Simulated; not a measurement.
# Pr6P2S8, PBE: a self-consistent calculation at fixed positions

Program: an electronic-structure code (development build), plane waves with its own PAW datasets. The cell is a known structure type with other elements put in, at an estimated volume. It was generated, and needn't be a real material.

## Input

Lengths are in Å, energies in eV and positions fractional. Keys for the starting density, mixing and convergence are left out.

```yaml
crystal:
  lattice:
    - [7.302346, 0.0, 0.0]
    - [0.0, 7.302346, 0.0]
    - [0.0, 0.0, 7.432995]
  atoms:
    - { symbol: Pr, position: [0.0, 0.5, 0.4281] }
    - { symbol: Pr, position: [0.5, 0.0, 0.5719] }
    - { symbol: Pr, position: [0.5, 0.0, 0.0719] }
    - { symbol: Pr, position: [0.0, 0.5, 0.9281] }
    - { symbol: Pr, position: [0.0, 0.0, 0.0] }
    - { symbol: Pr, position: [0.5, 0.5, 0.5] }
    - { symbol: P, position: [0.0, 0.0, 0.5] }
    - { symbol: P, position: [0.5, 0.5, 0.0] }
    - { symbol: S, position: [0.31409, 0.34547, 0.16605] }
    - { symbol: S, position: [0.34547, 0.68591, 0.83395] }
    - { symbol: S, position: [0.68591, 0.65453, 0.16605] }
    - { symbol: S, position: [0.65453, 0.31409, 0.83395] }
    - { symbol: S, position: [0.81409, 0.15453, 0.33395] }
    - { symbol: S, position: [0.84547, 0.81409, 0.66605] }
    - { symbol: S, position: [0.18591, 0.84547, 0.33395] }
    - { symbol: S, position: [0.15453, 0.18591, 0.66605] }
kpoints:
  mp_grid: { grid: [3, 3, 3], shift: [0.5, 0.5, 0.0] }
magnetization:
  spin_polarized: false
scf:
  occupations: { method: cold, width: 0.0181 }
  lower_state_search: "off"
hamiltonian:
  pseudopotentials: { kind: paw }
  xc: pbe
basis:
  ecutwfc: 420
```

## Result

- Free energy: -50343.5721 eV per cell, -3146.4733 eV per atom (its zero depends on the PAW datasets)
- Energy extrapolated to zero smearing: -50343.5716 eV per cell
- Valence electrons: 136
- k-points at the start of the run: 6
- Spin: not polarised

Electrons near each atom are the smooth valence density's integral over a sphere (radii in Å: Pr 1.40, P 1.39, S 1.32). The spheres may overlap, only waves up to 11 Å⁻¹ are summed, and the values aren't ionic charges.

| Atom | Electrons |
|---|---|
| Pr 1 | 10.43 |
| Pr 2 | 10.43 |
| Pr 3 | 10.43 |
| Pr 4 | 10.43 |
| Pr 5 | 10.42 |
| Pr 6 | 10.42 |
| P 7 | 5.10 |
| P 8 | 5.10 |
| S 9 | 5.41 |
| S 10 | 5.41 |
| S 11 | 5.41 |
| S 12 | 5.41 |
| S 13 | 5.41 |
| S 14 | 5.41 |
| S 15 | 5.41 |
| S 16 | 5.41 |

Long-wave Fourier components of the smooth valence density, as its integral over the cell times exp(-iG·r), in electrons:

| h k l | d, Å | Re | Im |
|---|---|---|---|
| 0 1 1 | 5.209 | 3.22 | 0.00 |
| 0 1 -1 | 5.209 | 3.22 | 0.00 |
| 1 0 1 | 5.209 | 3.22 | 0.00 |
| 1 0 -1 | 5.209 | 3.22 | 0.00 |
| 1 1 0 | 5.163 | -3.96 | 0.00 |
| 1 -1 0 | 5.163 | -3.96 | 0.00 |
| 0 0 2 | 3.716 | 23.4 | 0.00 |
| 0 2 0 | 3.651 | 32.9 | 0.00 |
| 2 0 0 | 3.651 | 32.9 | 0.00 |
| 0 1 2 | 3.312 | 0.00 | -18.2 |
| 0 1 -2 | 3.312 | 0.00 | 18.2 |
| 1 0 2 | 3.312 | 0.00 | 18.2 |
| 1 0 -2 | 3.312 | 0.00 | -18.2 |
| 0 2 1 | 3.277 | 0.00 | -3.46 |

This state isn't known to be the ground state.
